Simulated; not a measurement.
# SrGa4, PBEsol: a self-consistent calculation at fixed positions

Program: an electronic-structure code (development build), plane waves with its own PAW datasets. The cell is strained, with displaced atoms. It was generated, and needn't be a real material.

## Input

Lengths are in Å, energies in eV and positions fractional. Keys for the starting density, mixing and convergence are left out.

```yaml
crystal:
  lattice:
    - [-0.062209, 4.417818, -0.072355]
    - [4.560181, -0.062209, 0.039613]
    - [2.201031, 2.265396, -5.358746]
  atoms:
    - { symbol: Sr, position: [0.970145, 0.942051, 0.017398] }
    - { symbol: Ga, position: [0.343665, 0.374865, 0.251921] }
    - { symbol: Ga, position: [0.630313, 0.657457, 0.762762] }
    - { symbol: Ga, position: [0.752111, 0.260563, 0.476896] }
    - { symbol: Ga, position: [0.280011, 0.757017, 0.482698] }
kpoints:
  mp_grid: { grid: [5, 4, 4], shift: [0.0, 0.5, 0.0] }
magnetization:
  spin_polarized: false
scf:
  occupations: { method: fermi_dirac, width: 0.0455 }
  lower_state_search: "off"
hamiltonian:
  pseudopotentials: { kind: paw }
  xc: pbesol
basis:
  ecutwfc: 420
```

## Result

- Free energy: -18466.8569 eV per cell, -3693.3714 eV per atom (its zero depends on the PAW datasets)
- Energy extrapolated to zero smearing: -18466.8526 eV per cell
- Valence electrons: 62
- k-points at the start of the run: 40
- Spin: not polarised

Electrons near each atom are the smooth valence density's integral over a sphere (radii in Å: Sr 1.40, Ga 1.40). The spheres may overlap, only waves up to 11 Å⁻¹ are summed, and the values aren't ionic charges.

| Atom | Electrons |
|---|---|
| Sr 1 | 8.07 |
| Ga 2 | 12.22 |
| Ga 3 | 12.06 |
| Ga 4 | 12.09 |
| Ga 5 | 12.07 |

Long-wave Fourier components of the smooth valence density, as its integral over the cell times exp(-iG·r), in electrons:

| h k l | d, Å | Re | Im |
|---|---|---|---|
| 0 0 1 | 5.340 | -14.4 | -3.73 |
| 0 1 0 | 4.218 | -7.62 | 3.68 |
| 0 1 1 | 4.167 | -10.7 | 4.08 |
| 1 0 1 | 4.127 | -8.50 | -0.05 |
| 1 0 0 | 4.034 | -8.72 | 0.29 |
| 1 -1 0 | 3.215 | 4.63 | 3.43 |
| 1 1 1 | 3.129 | 3.72 | 1.41 |
| 0 1 -1 | 2.829 | 17.6 | 1.11 |
| 1 0 2 | 2.816 | 12.0 | -0.56 |
| 1 -1 1 | 2.799 | 22.2 | 0.32 |
| 0 1 2 | 2.783 | 14.4 | -1.25 |
| 1 0 -1 | 2.728 | 18.0 | 2.58 |
| 1 1 2 | 2.713 | 25.6 | 2.40 |
| 1 -1 -1 | 2.712 | 21.2 | -3.11 |

This state isn't known to be the ground state.
